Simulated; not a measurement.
# Si4N4O2, LDA: a self-consistent calculation at fixed positions

Program: an electronic-structure code (development build), plane waves with its own PAW datasets. The cell is strained, with displaced atoms. It was generated, and needn't be a real material.

## Input

Lengths are in Å, energies in eV and positions fractional. Keys for the starting density, mixing and convergence are left out.

```yaml
crystal:
  lattice:
    - [4.530401, 2.793759, -0.067385]
    - [4.576441, -2.868302, -0.108746]
    - [0.096077, -0.03653, -4.950098]
  atoms:
    - { symbol: Si, position: [0.315527, 0.01946, 0.714287] }
    - { symbol: Si, position: [0.675161, 0.986391, 0.223061] }
    - { symbol: Si, position: [0.984914, 0.667937, 0.713093] }
    - { symbol: Si, position: [0.998205, 0.310878, 0.26617] }
    - { symbol: "N", position: [0.332119, 0.089924, 0.345212] }
    - { symbol: "N", position: [0.650693, 0.883183, 0.816842] }
    - { symbol: "N", position: [0.869295, 0.676557, 0.37088] }
    - { symbol: "N", position: [0.074397, 0.37478, 0.861916] }
    - { symbol: O, position: [0.237055, 0.779827, 0.737756] }
    - { symbol: O, position: [0.768492, 0.23445, 0.28036] }
kpoints:
  mp_grid: { grid: [4, 4, 4], shift: [0.5, 0.0, 0.5] }
magnetization:
  spin_polarized: false
scf:
  occupations: { method: fermi_dirac }
  lower_state_search: "off"
hamiltonian:
  pseudopotentials: { kind: paw }
  xc: lda
basis:
  ecutwfc: 420
```

## Result

- Free energy: -5048.3365 eV per cell, -504.8336 eV per atom (its zero depends on the PAW datasets)
- Energy extrapolated to zero smearing: -5048.3365 eV per cell
- Valence electrons: 48
- k-points at the start of the run: 32
- Spin: not polarised

Electrons near each atom are the smooth valence density's integral over a sphere (radii in Å: Si 1.40, N 1.02, O 0.95). The spheres may overlap, only waves up to 11 Å⁻¹ are summed, and the values aren't ionic charges.

| Atom | Electrons |
|---|---|
| Si 1 | 5.99 |
| Si 2 | 5.32 |
| Si 3 | 6.03 |
| Si 4 | 6.16 |
| N 5 | 5.23 |
| N 6 | 5.14 |
| N 7 | 5.20 |
| N 8 | 5.12 |
| O 9 | 5.95 |
| O 10 | 6.04 |

Long-wave Fourier components of the smooth valence density, as its integral over the cell times exp(-iG·r), in electrons:

| h k l | d, Å | Re | Im |
|---|---|---|---|
| 0 0 1 | 4.947 | -3.19 | 0.68 |
| 0 1 0 | 4.842 | 5.82 | 1.25 |
| 1 0 0 | 4.773 | 5.64 | 1.11 |
| 1 1 0 | 4.550 | -9.91 | -2.23 |
| 0 1 1 | 3.518 | -12.5 | -2.18 |
| 1 0 1 | 3.449 | 9.36 | 0.08 |
| 1 0 -1 | 3.421 | -9.22 | -0.08 |
| 1 1 1 | 3.415 | -0.65 | -0.76 |
| 0 1 -1 | 3.405 | 9.45 | -0.87 |
| 1 1 -1 | 3.287 | -0.32 | 1.04 |
| 1 -1 0 | 2.830 | -8.85 | -0.26 |
| 1 2 0 | 2.692 | -3.92 | -1.99 |
| 2 1 0 | 2.656 | -5.34 | -1.00 |
| 0 0 2 | 2.474 | -13.1 | 11.2 |

This state isn't known to be the ground state.
